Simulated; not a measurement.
# Pb6Tb2, a composed functional: a self-consistent calculation at fixed positions

Program: an electronic-structure code (development build), plane waves with its own PAW datasets. The cell is a known structure type with other elements put in, at an estimated volume. It was generated, and needn't be a real material.

## Input

Lengths are in Å, energies in eV and positions fractional. Keys for the starting density, mixing and convergence are left out.

```yaml
crystal:
  lattice:
    - [4.800013, 4.800013, 0.0]
    - [4.800013, -4.800013, 0.0]
    - [0.0, 0.0, 4.800013]
  atoms:
    - { symbol: Pb, position: [0.25, 0.75, 0.5] }
    - { symbol: Pb, position: [0.75, 0.25, 0.5] }
    - { symbol: Pb, position: [0.25, 0.25, 0.5] }
    - { symbol: Pb, position: [0.75, 0.75, 0.5] }
    - { symbol: Pb, position: [0.0, 0.5, 0.0] }
    - { symbol: Pb, position: [0.5, 0.0, 0.0] }
    - { symbol: Tb, position: [0.0, 0.0, 0.0], spin: 6.0 }
    - { symbol: Tb, position: [0.5, 0.5, 0.0], spin: 6.0 }
kpoints:
  mp_grid: { grid: [3, 3, 4], shift: [0.0, 0.0, 0.0] }
magnetization:
  spin_polarized: true
scf:
  occupations: { method: methfessel_paxton, width: 0.0567 }
hamiltonian:
  pseudopotentials: { kind: paw }
  xc: { exchange: r2scan, correlation: pbesol }
basis:
  ecutwfc: 500
```

## Result

- Free energy: -91551.2906 eV per cell, -11443.9113 eV per atom (its zero depends on the PAW datasets)
- Energy extrapolated to zero smearing: -91551.2906 eV per cell
- Valence electrons: 122
- k-points at the start of the run: 19 (the crystal's symmetry wasn't imposed)
- Spin: collinear
- Total spin moment of the cell: about 11.7 μB

Electrons near each atom are the smooth valence density's integral over a sphere (radii in Å: Pb 1.40, Tb 1.40). The spheres may overlap, only waves up to 11 Å⁻¹ are summed, and the values aren't ionic charges. The spin moments are the program's own, from other spheres that don't overlap.

| Atom | Electrons | Spin moment, μB |
|---|---|---|
| Pb 1 | 12.10 | -0.04 |
| Pb 2 | 12.10 | -0.04 |
| Pb 3 | 12.09 | 0.00 |
| Pb 4 | 12.09 | 0.00 |
| Pb 5 | 12.09 | -0.03 |
| Pb 6 | 12.09 | -0.03 |
| Tb 7 | 16.69 | 5.91 |
| Tb 8 | 16.69 | 5.91 |

Long-wave Fourier components of the smooth valence density, as its integral over the cell times exp(-iG·r), in electrons:

| h k l | d, Å | Re | Im |
|---|---|---|---|
| 0 0 1 | 4.800 | 8.77 | 0.00 |
| 1 1 0 | 4.800 | 8.81 | 0.00 |
| 1 -1 0 | 4.800 | 8.79 | 0.00 |
| 0 2 0 | 3.394 | 7.98 | 0.00 |
| 1 1 1 | 3.394 | 8.01 | 0.00 |
| 1 1 -1 | 3.394 | 8.01 | 0.00 |
| 1 -1 1 | 3.394 | 8.01 | 0.00 |
| 1 -1 -1 | 3.394 | 8.01 | 0.00 |
| 2 0 0 | 3.394 | 7.98 | 0.00 |
| 0 2 1 | 2.771 | 62.7 | 0.00 |
| 0 2 -1 | 2.771 | 62.7 | 0.00 |
| 2 0 1 | 2.771 | 62.7 | 0.00 |
| 2 0 -1 | 2.771 | 62.7 | 0.00 |
| 0 0 2 | 2.400 | 52.9 | 0.00 |

This state isn't known to be the ground state. An open f shell has many self-consistent states, and a run often ends in a higher one.
